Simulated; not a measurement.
# Pt3Gd, PBE: a self-consistent calculation at fixed positions

Program: an electronic-structure code (development build), plane waves with its own PAW datasets. The cell is a crystal's, with a point defect. It was generated, and needn't be a real material.

## Input

Lengths are in Å, energies in eV and positions fractional. Keys for the starting density, mixing and convergence are left out.

```yaml
crystal:
  lattice:
    - [4.093047, -0.018206, -0.006453]
    - [-0.018206, 4.133488, -0.007132]
    - [-0.006453, -0.007132, 4.140992]
  atoms:
    - { symbol: Pt, position: [0.04334, 0.51125, 0.513786] }
    - { symbol: Pt, position: [0.500292, 0.980975, 0.515255] }
    - { symbol: Gd, position: [0.514971, 0.490134, 0.942845] }
    - { symbol: Pt, position: [0.001001, 0.006223, 0.056249] }
kpoints:
  mp_grid: { grid: [5, 4, 4], shift: [0.5, 0.0, 0.5] }
magnetization:
  spin_polarized: false
scf:
  occupations: { method: fermi_dirac }
  lower_state_search: "off"
hamiltonian:
  pseudopotentials: { kind: paw }
  xc: pbe
basis:
  ecutwfc: 420
```

## Result

- Free energy: -46896.9447 eV per cell, -11724.2362 eV per atom (its zero depends on the PAW datasets)
- Energy extrapolated to zero smearing: -46896.5024 eV per cell
- Valence electrons: 72
- k-points at the start of the run: 40
- Spin: not polarised

Electrons near each atom are the smooth valence density's integral over a sphere (radii in Å: Pt 1.40, Gd 1.40). The spheres may overlap, only waves up to 11 Å⁻¹ are summed, and the values aren't ionic charges.

| Atom | Electrons |
|---|---|
| Pt 1 | 17.04 |
| Pt 2 | 17.03 |
| Gd 3 | 16.18 |
| Pt 4 | 16.98 |

Long-wave Fourier components of the smooth valence density, as the integral over the cell of the density times exp(-iG·r), in electrons:

| h k l | d, Å | Re | Im |
|---|---|---|---|
| 0 0 1 | 4.141 | -2.03 | 2.45 |
| 0 1 0 | 4.133 | 0.44 | 1.24 |
| 1 0 0 | 4.093 | 0.03 | -2.48 |
| 0 1 -1 | 2.930 | 0.52 | 4.21 |
| 1 -1 0 | 2.921 | -0.16 | 2.19 |
| 0 1 1 | 2.920 | 0.29 | -10.2 |
| 1 0 -1 | 2.916 | 0.86 | 11.1 |
| 1 0 1 | 2.906 | 0.64 | -3.72 |
| 1 1 0 | 2.896 | 0.34 | 1.51 |
| 1 -1 1 | 2.387 | 32.2 | -5.16 |
| 1 -1 -1 | 2.387 | 31.6 | -2.11 |
| 1 1 -1 | 2.378 | 31.7 | -0.96 |
| 1 1 1 | 2.368 | 31.2 | -3.86 |
| 0 0 2 | 2.071 | 23.6 | -2.38 |

This state isn't known to be the ground state. Spin polarisation was switched off, and a magnetic state may lie much lower.
